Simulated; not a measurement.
# Na2F4H2, PBE: a self-consistent calculation at fixed positions

Program: an electronic-structure code (development build), plane waves with its own PAW datasets. The cell is a slab in vacuum. It was generated, and needn't be a real material.

## Input

Lengths are in Å, energies in eV and positions fractional. Keys for the starting density, mixing and convergence are left out.

```yaml
crystal:
  lattice:
    - [5.099087, 0.0, 0.0]
    - [1.170602, -3.185043, 0.0]
    - [0.0, 0.0, 17.005116]
  atoms:
    - { symbol: Na, position: [0.993645, 0.131075, 0.039172] }
    - { symbol: Na, position: [0.128618, 0.553819, 0.214488] }
    - { symbol: F, position: [0.363037, 0.933138, 0.144189] }
    - { symbol: F, position: [0.461529, 0.36485, 0.318485] }
    - { symbol: F, position: [0.807398, 0.663703, 0.107668] }
    - { symbol: F, position: [0.9436, 0.15896, 0.285745] }
    - { symbol: H, position: [0.579798, 0.819935, 0.124469] }
    - { symbol: H, position: [0.70887, 0.229174, 0.30014] }
kpoints:
  mp_grid: { grid: [4, 6, 1], shift: [0.5, 0.0, 0.0] }
magnetization:
  spin_polarized: false
scf:
  occupations: { method: fermi_dirac }
  lower_state_search: "off"
hamiltonian:
  pseudopotentials: { kind: paw }
  xc: pbe
basis:
  ecutwfc: 420
```

## Result

- Free energy: -6241.7039 eV per cell, -780.2130 eV per atom (its zero depends on the PAW datasets)
- Energy extrapolated to zero smearing: -6241.6604 eV per cell
- Valence electrons: 48
- k-points at the start of the run: 12
- Spin: not polarised

Electrons near each atom are the smooth valence density's integral over a sphere (radii in Å: Na 1.40, F 0.96, H 0.66). The spheres may overlap, only waves up to 11 Å⁻¹ are summed, and the values aren't ionic charges.

| Atom | Electrons |
|---|---|
| Na 1 | 8.30 |
| Na 2 | 8.37 |
| F 3 | 6.79 |
| F 4 | 6.63 |
| F 5 | 6.79 |
| F 6 | 6.74 |
| H 7 | 1.00 |
| H 8 | 0.78 |

Long-wave Fourier components of the smooth valence density, as its integral over the cell times exp(-iG·r), in electrons:

| h k l | d, Å | Re | Im |
|---|---|---|---|
| 0 0 1 | 17.005 | 15.9 | -35.5 |
| 0 0 2 | 8.503 | -11.8 | -13.1 |
| 0 0 3 | 5.668 | 2.52 | -0.95 |
| 1 0 0 | 4.786 | 10.0 | -2.45 |
| 1 0 1 | 4.607 | 4.78 | -3.82 |
| 1 0 -1 | 4.607 | 12.4 | 5.76 |
| 0 0 4 | 4.251 | -0.01 | -12.0 |
| 1 0 2 | 4.171 | 1.17 | 0.54 |
| 1 0 -2 | 4.171 | 2.97 | 11.6 |
| 1 0 3 | 3.657 | 9.01 | 7.12 |
| 1 0 -3 | 3.657 | -3.10 | 3.44 |
| 0 0 5 | 3.401 | -9.28 | -1.63 |
| 1 1 0 | 3.211 | 1.99 | -3.61 |
| 0 1 0 | 3.185 | 0.04 | -4.58 |

This state isn't known to be the ground state.
